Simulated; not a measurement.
# Br6Pd2, r2SCAN with spin-orbit coupling: a self-consistent calculation at fixed positions

Program: an electronic-structure code (development build), plane waves with its own PAW datasets. The cell is a known structure type with other elements put in, then strained and with its atoms displaced. It was generated, and needn't be a real material.

## Input

Lengths are in Å, energies in eV and positions fractional. Keys for the starting density, mixing and convergence are left out.

```yaml
crystal:
  lattice:
    - [6.588073, 0.010745, 0.026593]
    - [-3.284731, 5.71678, 0.000383]
    - [0.024544, 0.014579, 5.890694]
  atoms:
    - { symbol: Br, position: [0.311849, 0.99082, 0.257167] }
    - { symbol: Br, position: [0.300153, 0.308969, 0.75232] }
    - { symbol: Br, position: [0.00361, 0.320721, 0.254644] }
    - { symbol: Br, position: [0.701769, 0.013408, 0.765927] }
    - { symbol: Br, position: [0.695376, 0.693388, 0.236604] }
    - { symbol: Br, position: [0.997295, 0.693617, 0.739886] }
    - { symbol: Pd, position: [0.997137, 0.98954, 0.001692] }
    - { symbol: Pd, position: [0.995719, 0.98468, 0.497703] }
kpoints:
  mp_grid: { grid: [3, 3, 3], shift: [0.5, 0.5, 0.5] }
magnetization:
  noncollinear: true
  spin_orbit: true
scf:
  occupations: { method: fermi_dirac, width: 0.0231 }
hamiltonian:
  pseudopotentials: { kind: paw_fr }
  xc: r2scan
basis:
  ecutwfc: 500
```

## Result

- Free energy: -30695.5032 eV per cell, -3836.9379 eV per atom (its zero depends on the PAW datasets)
- Energy extrapolated to zero smearing: -30695.4958 eV per cell
- Valence electrons: 78
- k-points at the start of the run: 14
- Spin: spinor wavefunctions, with every site's spin moment under 0.01 μB

Electrons near each atom are the smooth valence density's integral over a sphere (radii in Å: Br 1.40, Pd 1.40). The spheres may overlap, only waves up to 11 Å⁻¹ are summed, and the values aren't ionic charges.

| Atom | Electrons |
|---|---|
| Br 1 | 6.07 |
| Br 2 | 6.05 |
| Br 3 | 6.02 |
| Br 4 | 6.08 |
| Br 5 | 6.12 |
| Br 6 | 6.13 |
| Pd 7 | 17.39 |
| Pd 8 | 17.36 |

Long-wave Fourier components of the smooth valence density, as its integral over the cell times exp(-iG·r), in electrons:

| h k l | d, Å | Re | Im |
|---|---|---|---|
| 0 0 1 | 5.891 | 0.34 | -0.42 |
| 0 1 0 | 5.722 | 34.0 | 2.56 |
| 1 0 0 | 5.717 | 35.0 | 0.76 |
| 1 -1 0 | 5.702 | 33.6 | -1.61 |
| 1 0 1 | 4.122 | -0.72 | 0.83 |
| 0 1 1 | 4.114 | 1.01 | -0.41 |
| 1 -1 1 | 4.106 | 0.33 | 1.29 |
| 0 1 -1 | 4.095 | -0.47 | -0.26 |
| 1 -1 -1 | 4.087 | 0.69 | 0.75 |
| 1 0 -1 | 4.083 | -0.50 | 0.66 |
| 1 1 0 | 3.306 | 15.1 | 2.73 |
| 1 -2 0 | 3.297 | 14.2 | -3.89 |
| 2 -1 0 | 3.294 | 15.7 | -0.66 |
| 0 0 2 | 2.945 | 6.48 | 0.31 |

A later search on this cell and these settings reached a state 11 meV per atom lower, so the state above isn't the ground state.
